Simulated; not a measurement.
# SmCo2B2, r2SCAN: a self-consistent calculation at fixed positions

Program: an electronic-structure code (development build), plane waves with its own PAW datasets. The cell is a known structure type with other elements put in, then strained and with its atoms displaced. It was generated, and needn't be a real material.

## Input

Lengths are in Å, energies in eV and positions fractional. Keys for the starting density, mixing and convergence are left out.

```yaml
crystal:
  lattice:
    - [0.003112, 3.715392, -0.019371]
    - [3.705836, 0.003112, 0.019054]
    - [1.831648, 1.882459, -4.468952]
  atoms:
    - { symbol: Sm, position: [0.91972, 0.959525, 0.030704] }
    - { symbol: Co, position: [0.763107, 0.188311, 0.495052] }
    - { symbol: Co, position: [0.280999, 0.742956, 0.527682] }
    - { symbol: B, position: [0.411474, 0.310517, 0.225067] }
    - { symbol: B, position: [0.61346, 0.627882, 0.727328] }
kpoints:
  mp_grid: { grid: [5, 5, 4], shift: [0.5, 0.5, 0.0] }
magnetization:
  spin_polarized: false
scf:
  occupations: { method: fermi_dirac }
  lower_state_search: standard
hamiltonian:
  pseudopotentials: { kind: paw }
  xc: r2scan
basis:
  ecutwfc: 500
```

## Result

- Free energy: -18829.5031 eV per cell, -3765.9006 eV per atom (its zero depends on the PAW datasets)
- Energy extrapolated to zero smearing: -18829.4030 eV per cell
- Valence electrons: 56
- k-points at the start of the run: 51
- Spin: not polarised

Electrons near each atom are the smooth valence density's integral over a sphere (radii in Å: Sm 1.40, Co 1.39, B 1.15). The spheres may overlap, only waves up to 11 Å⁻¹ are summed, and the values aren't ionic charges.

| Atom | Electrons |
|---|---|
| Sm 1 | 13.92 |
| Co 2 | 17.17 |
| Co 3 | 17.29 |
| B 4 | 2.75 |
| B 5 | 3.04 |

Long-wave Fourier components of the smooth valence density, as its integral over the cell times exp(-iG·r), in electrons:

| h k l | d, Å | Re | Im |
|---|---|---|---|
| 0 0 1 | 4.468 | -17.7 | -0.17 |
| 1 0 1 | 3.443 | 11.6 | 2.02 |
| 0 1 0 | 3.436 | 12.2 | 3.11 |
| 1 0 0 | 3.418 | 4.34 | 5.18 |
| 0 1 1 | 3.411 | -0.17 | -1.43 |
| 1 1 1 | 2.626 | -13.8 | 4.48 |
| 1 -1 0 | 2.621 | -12.6 | 9.43 |
| 1 0 2 | 2.336 | 2.29 | 2.64 |
| 0 1 -1 | 2.333 | 5.69 | 2.38 |
| 1 0 -1 | 2.312 | 4.79 | 3.95 |
| 0 1 2 | 2.310 | 14.9 | 0.14 |
| 1 -1 1 | 2.276 | 24.9 | -8.34 |
| 1 1 2 | 2.264 | 24.9 | 1.02 |
| 1 1 0 | 2.264 | 24.9 | 5.77 |

This state isn't known to be the ground state.
